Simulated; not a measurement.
# OsI2, r2SCAN: a self-consistent calculation at fixed positions

Program: an electronic-structure code (development build), plane waves with its own PAW datasets. The cell is a known structure type with other elements put in, at an estimated volume. It was generated, and needn't be a real material.

## Input

Lengths are in Å, energies in eV and positions fractional. Keys for the starting density, mixing and convergence are left out.

```yaml
crystal:
  lattice:
    - [3.89445968, 0.0, 0.0]
    - [-1.94722934, 3.37270221, 0.0]
    - [-1.94722934, 1.12423374, 6.54242274]
  atoms:
    - { symbol: Os, position: [0.0, 0.0, 0.0] }
    - { symbol: I, position: [0.25, 0.75, 0.75] }
    - { symbol: I, position: [0.75, 0.25, 0.25] }
kpoints:
  mp_grid: { grid: [5, 5, 3], shift: [0.5, 0.5, 0.5] }
magnetization:
  spin_polarized: false
scf:
  occupations: { method: fermi_dirac }
  lower_state_search: "off"
hamiltonian:
  pseudopotentials: { kind: paw }
  xc: r2scan
basis:
  ecutwfc: 500
```

## Result

- Free energy: -26452.1754 eV per cell, -8817.3918 eV per atom (its zero depends on the PAW datasets)
- Energy extrapolated to zero smearing: -26452.1733 eV per cell
- Valence electrons: 50
- k-points at the start of the run: 24
- Spin: not polarised

Electrons near each atom are the smooth valence density's integral over a sphere (radii in Å: Os 1.40, I 1.40). The spheres may overlap, only waves up to 11 Å⁻¹ are summed, and the values aren't ionic charges.

| Atom | Electrons |
|---|---|
| Os 1 | 14.70 |
| I 2 | 15.13 |
| I 3 | 15.13 |

Long-wave Fourier components of the smooth valence density, as the integral over the cell of the density times exp(-iG·r), in electrons:

| h k l | d, Å | Re | Im |
|---|---|---|---|
| 0 0 1 | 6.542 | 14.1 | 0.00 |
| 1 0 0 | 3.324 | 10.1 | 0.00 |
| 1 -1 -1 | 3.324 | 10.1 | 0.00 |
| 0 1 0 | 3.324 | 10.1 | 0.00 |
| 0 0 2 | 3.271 | -11.6 | 0.00 |
| 1 0 -1 | 3.190 | -11.5 | 0.00 |
| 1 -1 0 | 3.190 | -11.5 | 0.00 |
| 0 1 1 | 3.190 | -11.5 | 0.00 |
| 1 0 1 | 2.779 | 27.1 | 0.00 |
| 0 1 -1 | 2.779 | 27.1 | 0.00 |
| 1 -1 -2 | 2.779 | 27.1 | 0.00 |
| 1 0 -2 | 2.558 | 7.60 | 0.00 |
| 1 -1 1 | 2.558 | 7.60 | 0.00 |
| 0 1 2 | 2.558 | 7.60 | 0.00 |

This state isn't known to be the ground state.
